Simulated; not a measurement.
# PdCoF2, a composed functional: a self-consistent calculation at fixed positions

Program: an electronic-structure code (development build), plane waves with its own PAW datasets. The cell is a known structure type with other elements put in, at an estimated volume. It was generated, and needn't be a real material.

## Input

Lengths are in Å, energies in eV and positions fractional. Keys for the starting density, mixing and convergence are left out.

```yaml
crystal:
  lattice:
    - [1.502634, 2.602637, 0.0]
    - [-1.502634, 2.602637, 0.0]
    - [0.0, -1.735091, 6.295747]
  atoms:
    - { symbol: Pd, position: [0.0, 0.0, 0.0], spin: 1.0 }
    - { symbol: Co, position: [0.5, 0.5, 0.5], spin: 3.0 }
    - { symbol: F, position: [0.11215, 0.11215, 0.33645] }
    - { symbol: F, position: [0.88785, 0.88785, 0.66355] }
kpoints:
  mp_grid: { grid: [7, 7, 3], shift: [0, 0, 0] }
magnetization:
  spin_polarized: true
scf:
  occupations: { method: fermi_dirac }
hamiltonian:
  pseudopotentials: { kind: paw }
  xc: { preset: r2scan0, exx: 0.382 }
basis:
  ecutwfc: 500
```

## Result

- Free energy: -13730.7296 eV per cell, -3432.6824 eV per atom (its zero depends on the PAW datasets)
- Energy extrapolated to zero smearing: -13730.7278 eV per cell
- Valence electrons: 49
- k-points at the start of the run: 44
- Spin: collinear
- Total spin moment of the cell: about 3.8 μB

Electrons near each atom are the smooth valence density's integral over a sphere (radii in Å: Pd 1.40, Co 1.39, F 0.96). The spheres may overlap, only waves up to 11 Å⁻¹ are summed, and the values aren't ionic charges. The spin moments are the program's own, from other spheres that don't overlap.

| Atom | Electrons | Spin moment, μB |
|---|---|---|
| Pd 1 | 17.20 | 0.66 |
| Co 2 | 16.58 | 2.67 |
| F 3 | 6.85 | 0.11 |
| F 4 | 6.85 | 0.11 |

Long-wave Fourier components of the smooth valence density, as its integral over the cell times exp(-iG·r), in electrons:

| h k l | d, Å | Re | Im |
|---|---|---|---|
| 0 0 1 | 6.296 | -6.01 | 0.00 |
| 0 0 2 | 3.148 | 19.9 | 0.00 |
| 0 1 0 | 2.578 | 6.27 | 0.00 |
| 1 0 0 | 2.578 | 6.27 | 0.00 |
| 1 1 -1 | 2.578 | 6.28 | 0.00 |
| 1 1 0 | 2.509 | 22.7 | 0.00 |
| 0 1 -1 | 2.509 | 22.7 | 0.00 |
| 1 0 -1 | 2.509 | 22.7 | 0.00 |
| 1 1 -2 | 2.279 | 10.9 | 0.00 |
| 0 1 1 | 2.279 | 10.9 | 0.00 |
| 1 0 1 | 2.279 | 10.9 | 0.00 |
| 1 1 1 | 2.143 | -9.94 | 0.00 |
| 0 1 -2 | 2.143 | -9.94 | 0.00 |
| 1 0 -2 | 2.143 | -9.94 | 0.00 |

This state isn't known to be the ground state. A hybrid can settle in a wrong state on a partly filled d or f shell, so these values are doubtful.
